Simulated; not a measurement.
# PdTe2Se6, a composed functional: a self-consistent calculation at fixed positions

Program: an electronic-structure code (development build), plane waves with its own PAW datasets. The cell is a known structure type with other elements put in, at an estimated volume. It was generated, and needn't be a real material.

## Input

Lengths are in Å, energies in eV and positions fractional. Keys for the starting density, mixing and convergence are left out.

```yaml
crystal:
  lattice:
    - [-3.921688, 3.921688, 4.032091]
    - [3.921688, -3.921688, 4.032091]
    - [3.921688, 3.921688, -4.032091]
  atoms:
    - { symbol: Pd, position: [0.0, 0.0, 0.0] }
    - { symbol: Te, position: [0.75, 0.25, 0.5] }
    - { symbol: Te, position: [0.25, 0.75, 0.5] }
    - { symbol: Se, position: [0.79379, 0.79379, 0.58758] }
    - { symbol: Se, position: [0.79379, 0.20621, 0.0] }
    - { symbol: Se, position: [0.20621, 0.20621, 0.41242] }
    - { symbol: Se, position: [0.20621, 0.79379, 0.0] }
    - { symbol: Se, position: [0.65006, 0.65006, 0.0] }
    - { symbol: Se, position: [0.34994, 0.34994, 0.0] }
kpoints:
  mp_grid: { grid: [2, 2, 2], shift: [0, 0, 0] }
magnetization:
  spin_polarized: false
scf:
  occupations: { method: fermi_dirac }
hamiltonian:
  pseudopotentials: { kind: paw }
  xc: { exchange: pbe, correlation: pbe, exx: { coeff: 0.227 } }
basis:
  ecutwfc: 420
```

## Result

The hybrid ran on the mesh above. Its free energy and density were then corrected to a 3×3×3 mesh, by adding the change that a PBE run showed between the two meshes.

- Free energy: -53756.3829 eV per cell, -5972.9314 eV per atom (its zero depends on the PAW datasets)
- Valence electrons: 146
- k-points at the start of the run: 4
- Spin: not polarised

Electrons near each atom are the smooth valence density's integral over a sphere (radii in Å: Pd 1.40, Te 1.40, Se 1.40). The spheres may overlap, only waves up to 11 Å⁻¹ are summed, and the values aren't ionic charges.

| Atom | Electrons |
|---|---|
| Pd 1 | 17.94 |
| Te 2 | 13.65 |
| Te 3 | 13.65 |
| Se 4 | 14.81 |
| Se 5 | 14.81 |
| Se 6 | 14.81 |
| Se 7 | 14.81 |
| Se 8 | 14.69 |
| Se 9 | 14.69 |

Long-wave Fourier components of the smooth valence density, as its integral over the cell times exp(-iG·r), in electrons:

| h k l | d, Å | Re | Im |
|---|---|---|---|
| 0 1 0 | 5.622 | 14.4 | 0.00 |
| 0 1 -1 | 5.622 | 14.4 | 0.00 |
| 1 0 0 | 5.622 | 14.4 | 0.00 |
| 1 0 -1 | 5.622 | 14.4 | 0.00 |
| 0 0 1 | 5.546 | 21.3 | 0.00 |
| 1 -1 0 | 5.546 | 21.3 | 0.00 |
| 1 1 -1 | 4.032 | 33.7 | 0.00 |
| 1 -1 1 | 3.922 | 18.5 | 0.00 |
| 1 -1 -1 | 3.922 | 18.5 | 0.00 |
| 0 2 -1 | 3.261 | 28.5 | 0.00 |
| 1 1 0 | 3.261 | 28.5 | 0.00 |
| 1 1 -2 | 3.261 | 28.5 | 0.00 |
| 2 0 -1 | 3.261 | 28.5 | 0.00 |
| 2 -1 -1 | 3.217 | -11.4 | 0.00 |

This state isn't known to be the ground state.
